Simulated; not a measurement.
# La2I6, r2SCAN: a self-consistent calculation at fixed positions

Program: an electronic-structure code (development build), plane waves with its own PAW datasets. The cell is a known structure type with other elements put in, then strained and with its atoms displaced. It was generated, and needn't be a real material.

## Input

Lengths are in Å, energies in eV and positions fractional. Keys for the starting density, mixing and convergence are left out.

```yaml
crystal:
  lattice:
    - [3.892682, 6.876225, 0.104948]
    - [-3.44362, 6.616959, 0.084335]
    - [0.015347, 0.081365, 5.481894]
  atoms:
    - { symbol: La, position: [0.313605, 0.307507, 0.241601] }
    - { symbol: La, position: [0.724574, 0.682462, 0.720745] }
    - { symbol: I, position: [0.89306, 0.779684, 0.290754] }
    - { symbol: I, position: [0.183129, 0.61768, 0.724083] }
    - { symbol: I, position: [0.300604, 0.910893, 0.313953] }
    - { symbol: I, position: [0.19719, 0.162393, 0.705408] }
    - { symbol: I, position: [0.808084, 0.359127, 0.374407] }
    - { symbol: I, position: [0.694247, 0.15091, 0.840599] }
kpoints:
  mp_grid: { grid: [3, 3, 4], shift: [0.0, 0.0, 0.0] }
magnetization:
  spin_polarized: false
scf:
  occupations: { method: fermi_dirac }
  lower_state_search: "off"
hamiltonian:
  pseudopotentials: { kind: paw }
  xc: r2scan
basis:
  ecutwfc: 500
```

## Result

- Free energy: -57704.5622 eV per cell, -7213.0703 eV per atom (its zero depends on the PAW datasets)
- Energy extrapolated to zero smearing: -57704.5606 eV per cell
- Valence electrons: 124
- k-points at the start of the run: 19
- Spin: not polarised

Electrons near each atom are the smooth valence density's integral over a sphere (radii in Å: La 1.40, I 1.40). The spheres may overlap, only waves up to 11 Å⁻¹ are summed, and the values aren't ionic charges.

| Atom | Electrons |
|---|---|
| La 1 | 8.14 |
| La 2 | 8.15 |
| I 3 | 15.24 |
| I 4 | 15.20 |
| I 5 | 15.25 |
| I 6 | 15.29 |
| I 7 | 15.24 |
| I 8 | 15.17 |

Long-wave Fourier components of the smooth valence density, as the integral over the cell of the density times exp(-iG·r), in electrons:

| h k l | d, Å | Re | Im |
|---|---|---|---|
| 1 1 0 | 6.732 | -5.55 | 1.97 |
| 1 0 0 | 6.627 | 13.8 | -4.16 |
| 0 1 0 | 6.256 | 5.10 | -3.97 |
| 0 0 1 | 5.480 | -18.8 | 2.66 |
| 1 1 1 | 4.311 | -10.5 | 17.5 |
| 1 0 1 | 4.261 | -2.09 | 2.16 |
| 1 1 -1 | 4.192 | 14.6 | 17.0 |
| 1 0 -1 | 4.187 | -15.1 | 6.79 |
| 0 1 1 | 4.142 | 16.0 | -7.60 |
| 0 1 -1 | 4.103 | -5.96 | -0.82 |
| 2 1 0 | 3.949 | -13.5 | 14.5 |
| 1 2 0 | 3.715 | -15.4 | -14.2 |
| 1 -1 0 | 3.662 | -11.6 | -15.3 |
| 2 2 0 | 3.366 | -34.7 | 3.52 |

This state isn't known to be the ground state.
